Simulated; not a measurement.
# CaTiO3, PBE: a self-consistent calculation at fixed positions

Program: an electronic-structure code (development build), plane waves with its own PAW datasets. The cell matches entry 1011211 of the Crystallography Open Database, at 1.067 times its volume per atom.

## Input

Lengths are in Å, energies in eV and positions fractional. Keys for the starting density, mixing and convergence are left out.

```yaml
crystal:
  lattice:
    - [3.877294, 0.0, 0.0]
    - [0.0, 3.877294, 0.0]
    - [0.0, 0.0, 3.877294]
  atoms:
    - { symbol: Ca, position: [0.0, 0.0, 0.0] }
    - { symbol: Ti, position: [0.5, 0.5, 0.5] }
    - { symbol: O, position: [0.0, 0.5, 0.5] }
    - { symbol: O, position: [0.5, 0.0, 0.5] }
    - { symbol: O, position: [0.5, 0.5, 0.0] }
kpoints:
  mp_grid: { grid: [5, 5, 5], shift: [0.0, 0.0, 0.0] }
magnetization:
  spin_polarized: false
scf:
  occupations: { method: fermi_dirac }
  lower_state_search: "off"
hamiltonian:
  pseudopotentials: { kind: paw }
  xc: pbe
basis:
  ecutwfc: 420
```

## Result

- Free energy: -6026.8210 eV per cell, -1205.3642 eV per atom (its zero depends on the PAW datasets)
- Energy extrapolated to zero smearing: -6026.8210 eV per cell
- Valence electrons: 40
- k-points at the start of the run: 10
- Spin: not polarised

Electrons near each atom are the smooth valence density's integral over a sphere (radii in Å: Ca 1.40, Ti 1.40, O 0.95). The spheres may overlap, only waves up to 11 Å⁻¹ are summed, and the values aren't ionic charges.

| Atom | Electrons |
|---|---|
| Ca 1 | 8.34 |
| Ti 2 | 12.19 |
| O 3 | 5.74 |
| O 4 | 5.74 |
| O 5 | 5.74 |

Long-wave Fourier components of the smooth valence density, as its integral over the cell times exp(-iG·r), in electrons:

| h k l | d, Å | Re | Im |
|---|---|---|---|
| 0 0 1 | 3.877 | -6.92 | 0.00 |
| 0 1 0 | 3.877 | -6.92 | 0.00 |
| 1 0 0 | 3.877 | -6.92 | 0.00 |
| 0 1 1 | 2.742 | 7.56 | 0.00 |
| 0 1 -1 | 2.742 | 7.56 | 0.00 |
| 1 0 1 | 2.742 | 7.56 | 0.00 |
| 1 0 -1 | 2.742 | 7.56 | 0.00 |
| 1 1 0 | 2.742 | 7.56 | 0.00 |
| 1 -1 0 | 2.742 | 7.56 | 0.00 |
| 1 1 1 | 2.239 | 9.24 | 0.00 |
| 1 1 -1 | 2.239 | 9.24 | 0.00 |
| 1 -1 1 | 2.239 | 9.24 | 0.00 |
| 1 -1 -1 | 2.239 | 9.24 | 0.00 |
| 0 0 2 | 1.939 | 16.7 | 0.00 |

This state isn't known to be the ground state.
